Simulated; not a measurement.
# Cu2CaS2, a composed functional: a self-consistent calculation at fixed positions

Program: an electronic-structure code (development build), plane waves with its own PAW datasets. The cell is strained, with displaced atoms. It was generated, and needn't be a real material.

## Input

Lengths are in Å, energies in eV and positions fractional. Keys for the starting density, mixing and convergence are left out.

```yaml
crystal:
  lattice:
    - [1.987162, 3.277677, -0.227067]
    - [-1.956622, 3.260045, -0.039507]
    - [-0.310522, -0.254805, 6.587571]
  atoms:
    - { symbol: Cu, position: [0.352866, 0.323396, 0.393882] }
    - { symbol: Cu, position: [0.657113, 0.672348, 0.617948] }
    - { symbol: Ca, position: [0.009941, 0.009957, 0.014913] }
    - { symbol: S, position: [0.311472, 0.366354, 0.761922] }
    - { symbol: S, position: [0.653262, 0.665487, 0.257961] }
kpoints:
  mp_grid: { grid: [3, 3, 2], shift: [0, 0, 0] }
magnetization:
  spin_polarized: false
scf:
  occupations: { method: fermi_dirac, width: 0.0945 }
hamiltonian:
  pseudopotentials: { kind: paw }
  xc: { preset: r2scan0, exx: 0.397 }
basis:
  ecutwfc: 500
```

## Result

The hybrid ran on the mesh above. Its free energy and density were then corrected to a 5×5×3 mesh, by adding the change that an r2SCAN run showed between the two meshes.

- Free energy: -16894.0484 eV per cell, -3378.8097 eV per atom (its zero depends on the PAW datasets)
- Valence electrons: 60
- k-points at the start of the run: 10
- Spin: not polarised

Electrons near each atom are the smooth valence density's integral over a sphere (radii in Å: Cu 1.40, Ca 1.40, S 1.32). The spheres may overlap, only waves up to 11 Å⁻¹ are summed, and the values aren't ionic charges.

| Atom | Electrons |
|---|---|
| Cu 1 | 18.70 |
| Cu 2 | 18.72 |
| Ca 3 | 8.52 |
| S 4 | 5.55 |
| S 5 | 5.59 |

Long-wave Fourier components of the smooth valence density, as its integral over the cell times exp(-iG·r), in electrons:

| h k l | d, Å | Re | Im |
|---|---|---|---|
| 0 0 1 | 6.550 | -18.6 | 0.23 |
| 1 0 0 | 3.372 | -14.7 | -0.18 |
| 0 1 0 | 3.361 | -11.7 | -0.19 |
| 0 0 2 | 3.275 | 4.69 | -0.72 |
| 1 1 0 | 3.261 | -10.7 | -0.53 |
| 1 0 -1 | 3.158 | 29.7 | -0.58 |
| 0 1 1 | 3.040 | 3.18 | -1.43 |
| 1 1 -1 | 3.016 | 3.95 | 0.05 |
| 0 1 -1 | 2.943 | 28.1 | 1.69 |
| 1 0 1 | 2.860 | 6.92 | -0.45 |
| 1 1 1 | 2.832 | 27.3 | -2.40 |
| 1 0 -2 | 2.506 | -17.9 | -0.06 |
| 1 1 -2 | 2.408 | 27.0 | 1.69 |
| 0 1 2 | 2.394 | 27.3 | -2.85 |

This state isn't known to be the ground state.
